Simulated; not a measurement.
# Sm2As2Cd2Se6, r2SCAN: a self-consistent calculation at fixed positions

Program: an electronic-structure code (development build), plane waves with its own PAW datasets. The cell is a known structure type with other elements put in, at an estimated volume. It was generated, and needn't be a real material.

## Input

Lengths are in Å, energies in eV and positions fractional. Keys for the starting density, mixing and convergence are left out.

```yaml
crystal:
  lattice:
    - [4.139615, 0.0, 0.0]
    - [2.069807, -7.596258, 0.0]
    - [0.0, 0.0, -10.784469]
  atoms:
    - { symbol: Sm, position: [0.0, 0.0, 0.0] }
    - { symbol: Sm, position: [0.0, 0.0, 0.5] }
    - { symbol: As, position: [0.74249, 0.51502, 0.75] }
    - { symbol: As, position: [0.25751, 0.48498, 0.25] }
    - { symbol: Cd, position: [0.45927, 0.08146, 0.75] }
    - { symbol: Cd, position: [0.54073, 0.91854, 0.25] }
    - { symbol: Se, position: [0.37827, 0.24346, 0.9512] }
    - { symbol: Se, position: [0.62173, 0.75654, 0.4512] }
    - { symbol: Se, position: [0.62173, 0.75654, 0.0488] }
    - { symbol: Se, position: [0.37827, 0.24346, 0.5488] }
    - { symbol: Se, position: [0.06034, 0.87932, 0.75] }
    - { symbol: Se, position: [0.93966, 0.12068, 0.25] }
kpoints:
  mp_grid: { grid: [5, 3, 2], shift: [0.0, 0.0, 0.0] }
magnetization:
  spin_polarized: false
scf:
  occupations: { method: fermi_dirac }
  lower_state_search: standard
hamiltonian:
  pseudopotentials: { kind: paw }
  xc: r2scan
basis:
  ecutwfc: 500
```

## Result

- Free energy: -75645.5874 eV per cell, -6303.7990 eV per atom (its zero depends on the PAW datasets)
- Energy extrapolated to zero smearing: -75645.2597 eV per cell
- Valence electrons: 198
- k-points at the start of the run: 16
- Spin: not polarised

Electrons near each atom are the smooth valence density's integral over a sphere (radii in Å: Sm 1.40, As 1.40, Cd 1.40, Se 1.40). The spheres may overlap, only waves up to 11 Å⁻¹ are summed, and the values aren't ionic charges.

| Atom | Electrons |
|---|---|
| Sm 1 | 13.74 |
| Sm 2 | 13.74 |
| As 3 | 13.34 |
| As 4 | 13.34 |
| Cd 5 | 18.97 |
| Cd 6 | 18.97 |
| Se 7 | 15.07 |
| Se 8 | 15.07 |
| Se 9 | 15.07 |
| Se 10 | 15.07 |
| Se 11 | 15.15 |
| Se 12 | 15.15 |

Long-wave Fourier components of the smooth valence density, as its integral over the cell times exp(-iG·r), in electrons:

| h k l | d, Å | Re | Im |
|---|---|---|---|
| 0 1 0 | 7.596 | 57.1 | 0.00 |
| 0 1 1 | 6.210 | 12.6 | 0.00 |
| 0 1 -1 | 6.210 | -12.6 | 0.00 |
| 0 0 2 | 5.392 | -17.1 | 0.00 |
| 0 1 2 | 4.397 | 1.21 | 0.00 |
| 0 1 -2 | 4.397 | 1.21 | 0.00 |
| 1 1 0 | 3.994 | -22.8 | 0.00 |
| 1 0 0 | 3.994 | -22.8 | 0.00 |
| 0 2 0 | 3.798 | 11.0 | 0.00 |
| 1 0 1 | 3.745 | 4.82 | 0.00 |
| 1 0 -1 | 3.745 | -4.82 | 0.00 |
| 1 1 1 | 3.745 | -4.82 | 0.00 |
| 1 1 -1 | 3.745 | 4.82 | 0.00 |
| 0 2 1 | 3.582 | 6.61 | 0.00 |

This state isn't known to be the ground state.
